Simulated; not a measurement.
# CsEuCl3, HSE06: a self-consistent calculation at fixed positions

Program: an electronic-structure code (development build), plane waves with its own PAW datasets. The cell matches entry 2101581 of the Crystallography Open Database, at 0.987 times its volume per atom.

## Input

Lengths are in Å, energies in eV and positions fractional. Keys for the starting density, mixing and convergence are left out.

```yaml
crystal:
  lattice:
    - [5.564019, 0.0, 0.0]
    - [0.0, 5.564019, 0.0]
    - [0.0, 0.0, 5.594886]
  atoms:
    - { symbol: Cs, position: [0.0, 0.0, 0.0] }
    - { symbol: Eu, position: [0.5, 0.5, 0.512], spin: 7.0 }
    - { symbol: Cl, position: [0.5, 0.5, 0.974] }
    - { symbol: Cl, position: [0.0, 0.5, 0.5] }
    - { symbol: Cl, position: [0.5, 0.0, 0.5] }
kpoints:
  mp_grid: { grid: [3, 3, 3], shift: [0, 0, 0] }
magnetization:
  spin_polarized: true
scf:
  occupations: { method: fermi_dirac }
hamiltonian:
  pseudopotentials: { kind: paw }
  xc: hse06
basis:
  ecutwfc: 420
```

## Result

- Free energy: -17696.5951 eV per cell, -3539.3190 eV per atom (its zero depends on the PAW datasets)
- Energy extrapolated to zero smearing: -17696.5951 eV per cell
- Valence electrons: 47
- k-points at the start of the run: 6
- Spin: collinear
- Total spin moment of the cell: about 7.0 μB

Electrons near each atom are the smooth valence density's integral over a sphere (radii in Å: Cs 1.40, Eu 1.40, Cl 1.28). The spheres may overlap, only waves up to 11 Å⁻¹ are summed, and the values aren't ionic charges. The spin moments are the program's own, from other spheres that don't overlap.

| Atom | Electrons | Spin moment, μB |
|---|---|---|
| Cs 1 | 6.67 | 0.00 |
| Eu 2 | 14.92 | 6.80 |
| Cl 3 | 6.29 | -0.01 |
| Cl 4 | 6.28 | -0.01 |
| Cl 5 | 6.28 | -0.01 |

Long-wave Fourier components of the smooth valence density, as its integral over the cell times exp(-iG·r), in electrons:

| h k l | d, Å | Re | Im |
|---|---|---|---|
| 0 0 1 | 5.595 | -13.6 | 2.03 |
| 0 1 0 | 5.564 | -13.6 | 0.00 |
| 1 0 0 | 5.564 | -13.6 | 0.00 |
| 0 1 1 | 3.945 | 11.7 | -1.70 |
| 0 1 -1 | 3.945 | 11.7 | 1.70 |
| 1 0 1 | 3.945 | 11.7 | -1.70 |
| 1 0 -1 | 3.945 | 11.7 | 1.70 |
| 1 1 0 | 3.934 | 11.6 | 0.00 |
| 1 -1 0 | 3.934 | 11.6 | 0.00 |
| 1 1 1 | 3.218 | 4.72 | 1.44 |
| 1 1 -1 | 3.218 | 4.72 | -1.44 |
| 1 -1 1 | 3.218 | 4.72 | 1.44 |
| 1 -1 -1 | 3.218 | 4.72 | -1.44 |
| 0 0 2 | 2.797 | 21.2 | -0.32 |

This state isn't known to be the ground state.
